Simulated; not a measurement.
# RbF3V, a composed functional: a self-consistent calculation at fixed positions

Program: an electronic-structure code (development build), plane waves with its own PAW datasets. The cell is strained, with displaced atoms. It was generated, and needn't be a real material.

## Input

Lengths are in Å, energies in eV and positions fractional. Keys for the starting density, mixing and convergence are left out.

```yaml
crystal:
  lattice:
    - [4.191495, 0.001656, -0.019729]
    - [0.001656, 4.218485, -0.012183]
    - [-0.019729, -0.012183, 4.251797]
  atoms:
    - { symbol: Rb, position: [0.009859, 0.990402, 0.993086] }
    - { symbol: F, position: [0.484378, 0.476717, 0.996314] }
    - { symbol: F, position: [0.019979, 0.513129, 0.487875] }
    - { symbol: F, position: [0.474288, 0.003976, 0.498117] }
    - { symbol: V, position: [0.498418, 0.501586, 0.501122] }
kpoints:
  mp_grid: { grid: [4, 4, 4], shift: [0.5, 0.5, 0.0] }
magnetization:
  spin_polarized: false
scf:
  occupations: { method: fermi_dirac }
  lower_state_search: "off"
hamiltonian:
  pseudopotentials: { kind: paw }
  xc: { exchange: b88, correlation: lyp }
basis:
  ecutwfc: 420
```

## Result

- Free energy: -8635.0056 eV per cell, -1727.0011 eV per atom (its zero depends on the PAW datasets)
- Energy extrapolated to zero smearing: -8634.8815 eV per cell
- Valence electrons: 43
- k-points at the start of the run: 32
- Spin: not polarised

Electrons near each atom are the smooth valence density's integral over a sphere (radii in Å: Rb 1.40, F 0.96, V 1.40). The spheres may overlap, only waves up to 11 Å⁻¹ are summed, and the values aren't ionic charges.

| Atom | Electrons |
|---|---|
| Rb 1 | 7.48 |
| F 2 | 6.71 |
| F 3 | 6.72 |
| F 4 | 6.72 |
| V 5 | 12.17 |

Long-wave Fourier components of the smooth valence density, as its integral over the cell times exp(-iG·r), in electrons:

| h k l | d, Å | Re | Im |
|---|---|---|---|
| 0 0 1 | 4.252 | -10.4 | -0.08 |
| 0 1 0 | 4.218 | -10.4 | -0.10 |
| 1 0 0 | 4.191 | -10.4 | -2.87 |
| 0 1 -1 | 3.003 | 7.01 | -1.30 |
| 1 0 -1 | 2.999 | 7.07 | 1.22 |
| 0 1 1 | 2.986 | 7.04 | -0.61 |
| 1 1 0 | 2.974 | 6.97 | 1.71 |
| 1 -1 0 | 2.972 | 7.02 | -1.38 |
| 1 0 1 | 2.971 | 6.91 | 0.50 |
| 1 1 -1 | 2.450 | 9.99 | 0.12 |
| 1 -1 -1 | 2.439 | 10.1 | -0.78 |
| 1 -1 1 | 2.433 | 10.2 | 0.66 |
| 1 1 1 | 2.425 | 9.97 | 1.52 |
| 0 0 2 | 2.126 | 21.1 | 1.04 |

This state isn't known to be the ground state.
